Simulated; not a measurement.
# Bi3N6Cr6, a composed functional: a self-consistent calculation at fixed positions

Program: an electronic-structure code (development build), plane waves with its own PAW datasets. The cell is a slab in vacuum. It was generated, and needn't be a real material.

## Input

Lengths are in Å, energies in eV and positions fractional. Keys for the starting density, mixing and convergence are left out.

```yaml
crystal:
  lattice:
    - [6.451137, 0.0, 0.0]
    - [-1.917147, -6.09592, 0.0]
    - [0.0, 0.0, 23.29485973]
  atoms:
    - { symbol: Bi, position: [0.825412, 0.199487, 0.42829122] }
    - { symbol: Bi, position: [0.557037, 0.381798, 0.5301879] }
    - { symbol: Bi, position: [0.317388, 0.654057, 0.63511264] }
    - { symbol: "N", position: [0.677685, 0.300064, 0.37132127] }
    - { symbol: "N", position: [0.439101, 0.542587, 0.47516243] }
    - { symbol: "N", position: [0.187507, 0.78793, 0.586409] }
    - { symbol: "N", position: [0.217387, 0.821388, 0.37131607] }
    - { symbol: "N", position: [0.925782, 0.044876, 0.47903287] }
    - { symbol: "N", position: [0.680563, 0.261936, 0.58505082] }
    - { symbol: Cr, position: [0.172523, 0.300361, 0.36488737] }
    - { symbol: Cr, position: [0.948162, 0.53263, 0.48334489] }
    - { symbol: Cr, position: [0.689566, 0.769698, 0.59571363] }
    - { symbol: Cr, position: [0.680603, 0.831978, 0.37023844] }
    - { symbol: Cr, position: [0.446657, 0.062914, 0.4884644] }
    - { symbol: Cr, position: [0.218048, 0.303044, 0.58748664] }
kpoints:
  mp_grid: { grid: [3, 3, 1], shift: [0.5, 0.0, 0.0] }
magnetization:
  spin_polarized: false
scf:
  occupations: { method: fermi_dirac, width: 0.0253 }
  lower_state_search: "off"
hamiltonian:
  pseudopotentials: { kind: paw }
  xc:
    exchange: { pbe: { weight: 1.0, kappa: 1.13, mu: 0.162 } }
    correlation: { pbe: { weight: 1.0, beta: 0.0737 } }
efield:
  axis: 3
  dipole_correction: true
  amplitude: 0.218
basis:
  ecutwfc: 420
```

## Result

- Free energy: -59262.3344 eV per cell, -3950.8223 eV per atom (its zero depends on the PAW datasets)
- Energy extrapolated to zero smearing: -59262.2598 eV per cell
- Valence electrons: 159
- k-points at the start of the run: 5
- Spin: not polarised

Electrons near each atom are the smooth valence density's integral over a sphere (radii in Å: Bi 1.40, N 1.02, Cr 1.40). The spheres may overlap, only waves up to 11 Å⁻¹ are summed, and the values aren't ionic charges.

| Atom | Electrons |
|---|---|
| Bi 1 | 14.05 |
| Bi 2 | 14.10 |
| Bi 3 | 13.63 |
| N 4 | 4.63 |
| N 5 | 4.52 |
| N 6 | 4.79 |
| N 7 | 4.14 |
| N 8 | 4.75 |
| N 9 | 4.74 |
| Cr 10 | 12.62 |
| Cr 11 | 12.93 |
| Cr 12 | 12.85 |
| Cr 13 | 12.60 |
| Cr 14 | 13.21 |
| Cr 15 | 13.08 |

Long-wave Fourier components of the smooth valence density, as its integral over the cell times exp(-iG·r), in electrons:

| h k l | d, Å | Re | Im |
|---|---|---|---|
| 0 0 1 | 23.295 | -133 | -4.03 |
| 0 0 2 | 11.647 | 69.0 | 2.77 |
| 0 0 3 | 7.765 | -4.52 | 4.12 |
| 1 0 0 | 6.154 | -14.3 | 3.48 |
| 0 1 0 | 6.096 | -12.1 | -13.2 |
| 1 0 1 | 5.950 | 24.4 | -16.1 |
| 1 0 -1 | 5.950 | 0.07 | 3.81 |
| 0 1 1 | 5.897 | -2.79 | 3.85 |
| 0 1 -1 | 5.897 | 23.4 | 25.9 |
| 0 0 4 | 5.824 | -29.7 | -11.2 |
| 1 0 2 | 5.441 | -25.6 | 27.0 |
| 1 0 -2 | 5.441 | 10.5 | -4.18 |
| 0 1 2 | 5.401 | 11.5 | -1.95 |
| 0 1 -2 | 5.401 | -24.1 | -34.4 |

This state isn't known to be the ground state.
